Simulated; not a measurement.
# NdIrO6Ba2, revPBE: a self-consistent calculation at fixed positions

Program: an electronic-structure code (development build), plane waves with its own PAW datasets. The cell is a known structure type with other elements put in, at an estimated volume. It was generated, and needn't be a real material.

## Input

Lengths are in Å, energies in eV and positions fractional. Keys for the starting density, mixing and convergence are left out.

```yaml
crystal:
  lattice:
    - [0.0, 4.23366904, 4.23366904]
    - [4.23366904, 0.0, 4.23366904]
    - [4.23366904, 4.23366904, 0.0]
  atoms:
    - { symbol: Nd, position: [0.5, 0.5, 0.5] }
    - { symbol: Ir, position: [0.0, 0.0, 0.0] }
    - { symbol: O, position: [0.765, 0.235, 0.235] }
    - { symbol: O, position: [0.235, 0.765, 0.235] }
    - { symbol: O, position: [0.235, 0.765, 0.765] }
    - { symbol: O, position: [0.765, 0.235, 0.765] }
    - { symbol: O, position: [0.235, 0.235, 0.765] }
    - { symbol: O, position: [0.765, 0.765, 0.235] }
    - { symbol: Ba, position: [0.25, 0.25, 0.25] }
    - { symbol: Ba, position: [0.75, 0.75, 0.75] }
kpoints:
  mp_grid: { grid: [4, 4, 4], shift: [0.0, 0.0, 0.0] }
magnetization:
  spin_polarized: false
scf:
  occupations: { method: fermi_dirac }
  lower_state_search: "off"
hamiltonian:
  pseudopotentials: { kind: paw }
  xc: revpbe
basis:
  ecutwfc: 420
```

## Result

- Free energy: -34615.4540 eV per cell, -3461.5454 eV per atom (its zero depends on the PAW datasets)
- Energy extrapolated to zero smearing: -34615.2414 eV per cell
- Valence electrons: 87
- k-points at the start of the run: 8
- Spin: not polarised

Electrons near each atom are the smooth valence density's integral over a sphere (radii in Å: Nd 1.40, Ir 1.40, O 0.95, Ba 1.40). The spheres may overlap, only waves up to 11 Å⁻¹ are summed, and the values aren't ionic charges.

| Atom | Electrons |
|---|---|
| Nd 1 | 11.82 |
| Ir 2 | 16.54 |
| O 3 | 5.67 |
| O 4 | 5.67 |
| O 5 | 5.67 |
| O 6 | 5.67 |
| O 7 | 5.67 |
| O 8 | 5.67 |
| Ba 9 | 7.36 |
| Ba 10 | 7.36 |

Long-wave Fourier components of the smooth valence density, as its integral over the cell times exp(-iG·r), in electrons:

| h k l | d, Å | Re | Im |
|---|---|---|---|
| 0 0 1 | 4.889 | 6.43 | 0.00 |
| 0 1 0 | 4.889 | 6.43 | 0.00 |
| 1 0 0 | 4.889 | 6.43 | 0.00 |
| 1 1 1 | 4.889 | 6.43 | 0.00 |
| 0 1 1 | 4.234 | 21.4 | 0.00 |
| 1 0 1 | 4.234 | 21.4 | 0.00 |
| 1 1 0 | 4.234 | 21.4 | 0.00 |
| 0 1 -1 | 2.994 | 14.3 | 0.00 |
| 1 0 -1 | 2.994 | 14.3 | 0.00 |
| 1 1 2 | 2.994 | 14.3 | 0.00 |
| 1 2 1 | 2.994 | 14.3 | 0.00 |
| 1 -1 0 | 2.994 | 14.3 | 0.00 |
| 2 1 1 | 2.994 | 14.3 | 0.00 |
| 0 1 2 | 2.553 | 2.33 | 0.00 |

This state isn't known to be the ground state.
